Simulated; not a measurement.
# Os2K4O8, a composed functional: a self-consistent calculation at fixed positions

Program: an electronic-structure code (development build), plane waves with its own PAW datasets. The cell is a known structure type with other elements put in, at an estimated volume. It was generated, and needn't be a real material.

## Input

Lengths are in Å, energies in eV and positions fractional. Keys for the starting density, mixing and convergence are left out.

```yaml
crystal:
  lattice:
    - [0.0, 6.129012, 0.0]
    - [6.222746, -3.064506, 0.0]
    - [3.299507, 0.0, -6.84364]
  atoms:
    - { symbol: Os, position: [0.17558, 0.35116, 0.77329] }
    - { symbol: Os, position: [0.82442, 0.64884, 0.22671] }
    - { symbol: K, position: [0.8453, 0.6906, 0.745] }
    - { symbol: K, position: [0.1547, 0.3094, 0.255] }
    - { symbol: K, position: [0.5094, 0.0188, 0.7648] }
    - { symbol: K, position: [0.4906, 0.9812, 0.2352] }
    - { symbol: O, position: [0.3333, 0.6666, 0.6176] }
    - { symbol: O, position: [0.6667, 0.3334, 0.3824] }
    - { symbol: O, position: [0.0878, 0.1756, 0.6382] }
    - { symbol: O, position: [0.9122, 0.8244, 0.3618] }
    - { symbol: O, position: [0.3764, 0.286, 0.9215] }
    - { symbol: O, position: [0.0904, 0.714, 0.0785] }
    - { symbol: O, position: [0.6236, 0.714, 0.0785] }
    - { symbol: O, position: [0.9096, 0.286, 0.9215] }
kpoints:
  mp_grid: { grid: [4, 3, 3], shift: [0.5, 0.0, 0.0] }
magnetization:
  spin_polarized: false
scf:
  occupations: { method: fermi_dirac }
  lower_state_search: "off"
hamiltonian:
  pseudopotentials: { kind: paw }
  xc: { exchange: rpw86, correlation: pbe }
basis:
  ecutwfc: 420
```

## Result

- Free energy: -33728.0870 eV per cell, -2409.1491 eV per atom (its zero depends on the PAW datasets)
- Energy extrapolated to zero smearing: -33727.8505 eV per cell
- Valence electrons: 116
- k-points at the start of the run: 18
- Spin: not polarised

Electrons near each atom are the smooth valence density's integral over a sphere (radii in Å: Os 1.40, K 1.40, O 0.95). The spheres may overlap, only waves up to 11 Å⁻¹ are summed, and the values aren't ionic charges.

| Atom | Electrons |
|---|---|
| Os 1 | 16.35 |
| Os 2 | 16.35 |
| K 3 | 7.85 |
| K 4 | 7.85 |
| K 5 | 7.83 |
| K 6 | 7.83 |
| O 7 | 5.68 |
| O 8 | 5.68 |
| O 9 | 5.69 |
| O 10 | 5.69 |
| O 11 | 5.74 |
| O 12 | 5.74 |
| O 13 | 5.74 |
| O 14 | 5.74 |

Long-wave Fourier components of the smooth valence density, as its integral over the cell times exp(-iG·r), in electrons:

| h k l | d, Å | Re | Im |
|---|---|---|---|
| 0 0 1 | 6.844 | 9.34 | 0.00 |
| 0 1 1 | 5.723 | 16.1 | 0.00 |
| 0 1 0 | 5.605 | -11.9 | 0.00 |
| 1 0 0 | 5.378 | 10.7 | 0.00 |
| 1 -1 0 | 5.378 | 10.7 | 0.00 |
| 1 0 1 | 4.735 | 20.2 | 0.00 |
| 1 -1 -1 | 4.735 | 20.2 | 0.00 |
| 1 0 -1 | 3.856 | -19.7 | 0.00 |
| 1 -1 1 | 3.856 | -19.7 | 0.00 |
| 0 1 2 | 3.728 | 23.0 | 0.00 |
| 0 1 -1 | 3.632 | -20.8 | 0.00 |
| 0 0 2 | 3.422 | -31.1 | 0.00 |
| 1 1 1 | 3.417 | -11.8 | 0.00 |
| 1 -2 -1 | 3.417 | -11.8 | 0.00 |

This state isn't known to be the ground state.
